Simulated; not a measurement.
# Cl2O2Bi2, r2SCAN: a self-consistent calculation at fixed positions

Program: an electronic-structure code (development build), plane waves with its own PAW datasets. The cell is a known structure type with other elements put in, at an estimated volume. It was generated, and needn't be a real material.

## Input

Lengths are in Å, energies in eV and positions fractional. Keys for the starting density, mixing and convergence are left out.

```yaml
crystal:
  lattice:
    - [4.102566, 0.0, 0.0]
    - [0.0, 4.102566, 0.0]
    - [0.0, 0.0, 6.953849]
  atoms:
    - { symbol: Cl, position: [0.0, 0.5, 0.635] }
    - { symbol: Cl, position: [0.5, 0.0, 0.365] }
    - { symbol: O, position: [0.0, 0.0, 0.0] }
    - { symbol: O, position: [0.5, 0.5, 0.0] }
    - { symbol: Bi, position: [0.0, 0.5, 0.18] }
    - { symbol: Bi, position: [0.5, 0.0, 0.82] }
kpoints:
  mp_grid: { grid: [5, 5, 3], shift: [0.5, 0.5, 0.0] }
magnetization:
  spin_polarized: false
scf:
  occupations: { method: fermi_dirac, width: 0.0759 }
  lower_state_search: "off"
hamiltonian:
  pseudopotentials: { kind: paw }
  xc: r2scan
basis:
  ecutwfc: 500
```

## Result

- Free energy: -28129.2127 eV per cell, -4688.2021 eV per atom (its zero depends on the PAW datasets)
- Energy extrapolated to zero smearing: -28129.2127 eV per cell
- Valence electrons: 56
- k-points at the start of the run: 12
- Spin: not polarised

Electrons near each atom are the smooth valence density's integral over a sphere (radii in Å: Cl 1.28, O 0.95, Bi 1.40). The spheres may overlap, only waves up to 11 Å⁻¹ are summed, and the values aren't ionic charges.

| Atom | Electrons |
|---|---|
| Cl 1 | 6.21 |
| Cl 2 | 6.21 |
| O 3 | 5.62 |
| O 4 | 5.62 |
| Bi 5 | 12.45 |
| Bi 6 | 12.45 |

Long-wave Fourier components of the smooth valence density, as its integral over the cell times exp(-iG·r), in electrons:

| h k l | d, Å | Re | Im |
|---|---|---|---|
| 0 0 1 | 6.954 | 14.2 | 0.00 |
| 0 1 1 | 3.534 | 0.00 | 9.90 |
| 0 1 -1 | 3.534 | 0.00 | -9.90 |
| 1 0 1 | 3.534 | 0.00 | -9.90 |
| 1 0 -1 | 3.534 | 0.00 | 9.90 |
| 0 0 2 | 3.477 | -2.70 | 0.00 |
| 1 1 0 | 2.901 | -12.9 | 0.00 |
| 1 -1 0 | 2.901 | -12.9 | 0.00 |
| 1 1 1 | 2.677 | 6.39 | 0.00 |
| 1 1 -1 | 2.677 | 6.39 | 0.00 |
| 1 -1 1 | 2.677 | 6.39 | 0.00 |
| 1 -1 -1 | 2.677 | 6.39 | 0.00 |
| 0 1 2 | 2.652 | 0.00 | 16.2 |
| 0 1 -2 | 2.652 | 0.00 | -16.2 |

This state isn't known to be the ground state.
